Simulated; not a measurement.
# Ba2Te2, RPBE: a self-consistent calculation at fixed positions

Program: an electronic-structure code (development build), plane waves with its own PAW datasets. The cell is a known structure type with other elements put in, at an estimated volume, with no exact symmetry. It was generated, and needn't be a real material.

## Input

Lengths are in Å, energies in eV and positions fractional. Keys for the starting density, mixing and convergence are left out.

```yaml
crystal:
  lattice:
    - [-3.35792715, 6.74773311, 3.41194085]
    - [3.33575524, 0.00277511, 3.38421772]
    - [3.31381443, 3.33945173, 0.02471593]
  atoms:
    - { symbol: Ba, position: [0.00582, 0.011825, 0.98744] }
    - { symbol: Ba, position: [0.497862, 0.488951, 0.997282] }
    - { symbol: Te, position: [0.247749, 0.749935, 0.490544] }
    - { symbol: Te, position: [0.758574, 0.269222, 0.500493] }
kpoints:
  mp_grid: { grid: [3, 5, 5], shift: [0.5, 0.0, 0.0] }
magnetization:
  spin_polarized: false
scf:
  occupations: { method: fermi_dirac }
  lower_state_search: "off"
hamiltonian:
  pseudopotentials: { kind: paw }
  xc: rpbe
basis:
  ecutwfc: 420
```

## Result

- Free energy: -25902.6496 eV per cell, -6475.6624 eV per atom (its zero depends on the PAW datasets)
- Energy extrapolated to zero smearing: -25902.6496 eV per cell
- Valence electrons: 52
- k-points at the start of the run: 38
- Spin: not polarised

Electrons near each atom are the smooth valence density's integral over a sphere (radii in Å: Ba 1.40, Te 1.40). The spheres may overlap, only waves up to 11 Å⁻¹ are summed, and the values aren't ionic charges.

| Atom | Electrons |
|---|---|
| Ba 1 | 7.42 |
| Ba 2 | 7.41 |
| Te 3 | 14.30 |
| Te 4 | 14.28 |

Long-wave Fourier components of the smooth valence density, as its integral over the cell times exp(-iG·r), in electrons:

| h k l | d, Å | Re | Im |
|---|---|---|---|
| 1 0 0 | 7.794 | 1.01 | -0.42 |
| 0 1 0 | 4.061 | -1.43 | -0.67 |
| 1 0 1 | 4.022 | -1.54 | 0.05 |
| 0 1 1 | 4.021 | 2.20 | -0.50 |
| 2 0 0 | 3.897 | -12.9 | 0.68 |
| 1 1 1 | 3.880 | -12.8 | 1.53 |
| 1 -1 0 | 3.876 | -12.9 | -1.02 |
| 0 0 1 | 3.842 | -12.9 | -0.17 |
| 1 1 0 | 3.379 | 29.1 | -1.79 |
| 2 0 1 | 3.356 | 29.0 | -0.04 |
| 1 -1 -1 | 3.330 | 28.8 | -0.21 |
| 2 1 1 | 3.102 | -3.06 | -0.45 |
| 2 -1 0 | 3.080 | -0.13 | 0.16 |
| 1 0 -1 | 3.063 | -0.07 | -0.40 |

This state isn't known to be the ground state.
